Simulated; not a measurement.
# Al4Eu2, PBE: a self-consistent calculation at fixed positions

Program: an electronic-structure code (development build), plane waves with its own PAW datasets. The cell is strained, with displaced atoms. It was generated, and needn't be a real material.

## Input

Lengths are in Å, energies in eV and positions fractional. Keys for the starting density, mixing and convergence are left out.

```yaml
crystal:
  lattice:
    - [-0.028387, 4.044666, 4.082854]
    - [4.044453, -0.017639, 4.072107]
    - [4.047567, 4.037033, -0.020753]
  atoms:
    - { symbol: Al, position: [0.627398, 0.588107, 0.643005] }
    - { symbol: Al, position: [0.131427, 0.62302, 0.634423] }
    - { symbol: Al, position: [0.633469, 0.634361, 0.113072] }
    - { symbol: Al, position: [0.614559, 0.158378, 0.602085] }
    - { symbol: Eu, position: [0.995808, 0.981647, 0.030603], spin: 7.0 }
    - { symbol: Eu, position: [0.262532, 0.271997, 0.212079], spin: -7.0 }
kpoints:
  mp_grid: { grid: [4, 4, 4], shift: [0.5, 0.0, 0.5] }
magnetization:
  spin_polarized: true
scf:
  occupations: { method: fermi_dirac }
hamiltonian:
  pseudopotentials: { kind: paw }
  xc: pbe
basis:
  ecutwfc: 420
```

## Result

- Free energy: -19685.2165 eV per cell, -3280.8694 eV per atom (its zero depends on the PAW datasets)
- Energy extrapolated to zero smearing: -19685.1121 eV per cell
- Valence electrons: 46
- k-points at the start of the run: 32
- Spin: collinear
- Total spin moment of the cell: about 0.0 μB

Electrons near each atom are the smooth valence density's integral over a sphere (radii in Å: Al 1.40, Eu 1.40). The spheres may overlap, only waves up to 11 Å⁻¹ are summed, and the values aren't ionic charges. The spin moments are the program's own, from other spheres that don't overlap.

| Atom | Electrons | Spin moment, μB |
|---|---|---|
| Al 1 | 2.05 | 0.00 |
| Al 2 | 2.03 | 0.00 |
| Al 3 | 2.03 | 0.00 |
| Al 4 | 2.04 | 0.00 |
| Eu 5 | 14.84 | 6.72 |
| Eu 6 | 14.86 | -6.68 |

Long-wave Fourier components of the smooth valence density, as its integral over the cell times exp(-iG·r), in electrons:

| h k l | d, Å | Re | Im |
|---|---|---|---|
| 1 0 0 | 4.713 | 9.72 | -10.5 |
| 0 0 1 | 4.701 | 13.8 | -12.8 |
| 0 1 0 | 4.696 | 8.45 | -9.63 |
| 1 1 1 | 4.669 | 10.2 | 10.4 |
| 1 1 0 | 4.088 | 0.53 | 4.37 |
| 0 1 1 | 4.060 | 0.17 | -2.14 |
| 1 0 1 | 4.050 | 0.19 | -3.89 |
| 1 0 -1 | 2.892 | 17.9 | -0.81 |
| 0 1 -1 | 2.881 | 17.5 | -0.19 |
| 1 -1 0 | 2.876 | 18.5 | -0.48 |
| 2 1 1 | 2.873 | 18.5 | -0.76 |
| 1 2 1 | 2.869 | 18.5 | -0.61 |
| 1 1 2 | 2.858 | 17.8 | 0.13 |
| 1 1 -1 | 2.467 | 4.14 | -4.78 |

This state isn't known to be the ground state.
